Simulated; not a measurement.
# In2La4, PBE0: a self-consistent calculation at fixed positions

Program: an electronic-structure code (development build), plane waves with its own PAW datasets. The cell is a known structure type with other elements put in, then strained and with its atoms displaced. It was generated, and needn't be a real material.

## Input

Lengths are in Å, energies in eV and positions fractional. Keys for the starting density, mixing and convergence are left out.

```yaml
crystal:
  lattice:
    - [5.611271, 0.003277, 0.004062]
    - [-2.802797, 4.855207, 0.004626]
    - [0.005099, 0.00965, 7.051092]
  atoms:
    - { symbol: In, position: [0.329625, 0.641562, 0.267222] }
    - { symbol: In, position: [0.623356, 0.347601, 0.733212] }
    - { symbol: La, position: [0.309446, 0.657919, 0.763785] }
    - { symbol: La, position: [0.675108, 0.330771, 0.236826] }
    - { symbol: La, position: [0.981102, 0.987543, 0.997963] }
    - { symbol: La, position: [0.01119, 0.994353, 0.48131] }
kpoints:
  mp_grid: { grid: [2, 2, 2], shift: [0, 0, 0] }
magnetization:
  spin_polarized: false
scf:
  occupations: { method: fermi_dirac }
hamiltonian:
  pseudopotentials: { kind: paw }
  xc: pbe0
basis:
  ecutwfc: 420
```

## Result

The hybrid ran on the mesh above. Its free energy and density were then corrected to a 4×4×3 mesh, by adding the change that a PBE run showed between the two meshes.

- Free energy: -36217.9397 eV per cell, -6036.3233 eV per atom (its zero depends on the PAW datasets)
- Valence electrons: 70
- k-points at the start of the run: 8
- Spin: not polarised

Electrons near each atom are the smooth valence density's integral over a sphere (radii in Å: In 1.40, La 1.40). The spheres may overlap, only waves up to 11 Å⁻¹ are summed, and the values aren't ionic charges.

| Atom | Electrons |
|---|---|
| In 1 | 11.56 |
| In 2 | 11.56 |
| La 3 | 8.19 |
| La 4 | 8.21 |
| La 5 | 8.19 |
| La 6 | 8.18 |

Long-wave Fourier components of the smooth valence density, as its integral over the cell times exp(-iG·r), in electrons:

| h k l | d, Å | Re | Im |
|---|---|---|---|
| 0 0 1 | 7.051 | -0.94 | -0.94 |
| 1 0 0 | 4.861 | -4.12 | -1.80 |
| 0 1 0 | 4.857 | -5.78 | 0.11 |
| 1 -1 0 | 4.856 | 0.38 | -1.19 |
| 1 0 1 | 4.007 | -3.39 | -1.05 |
| 0 1 1 | 4.005 | 5.68 | -0.19 |
| 1 -1 -1 | 4.000 | -8.22 | -0.44 |
| 1 -1 1 | 3.999 | 8.35 | 2.24 |
| 1 0 -1 | 3.997 | 4.97 | 3.61 |
| 0 1 -1 | 3.995 | -4.26 | 0.74 |
| 0 0 2 | 3.526 | -17.0 | 1.33 |
| 1 0 2 | 2.858 | 21.8 | 2.83 |
| 0 1 2 | 2.857 | 15.6 | 1.58 |
| 1 -1 -2 | 2.853 | 18.5 | -0.27 |

This state isn't known to be the ground state.
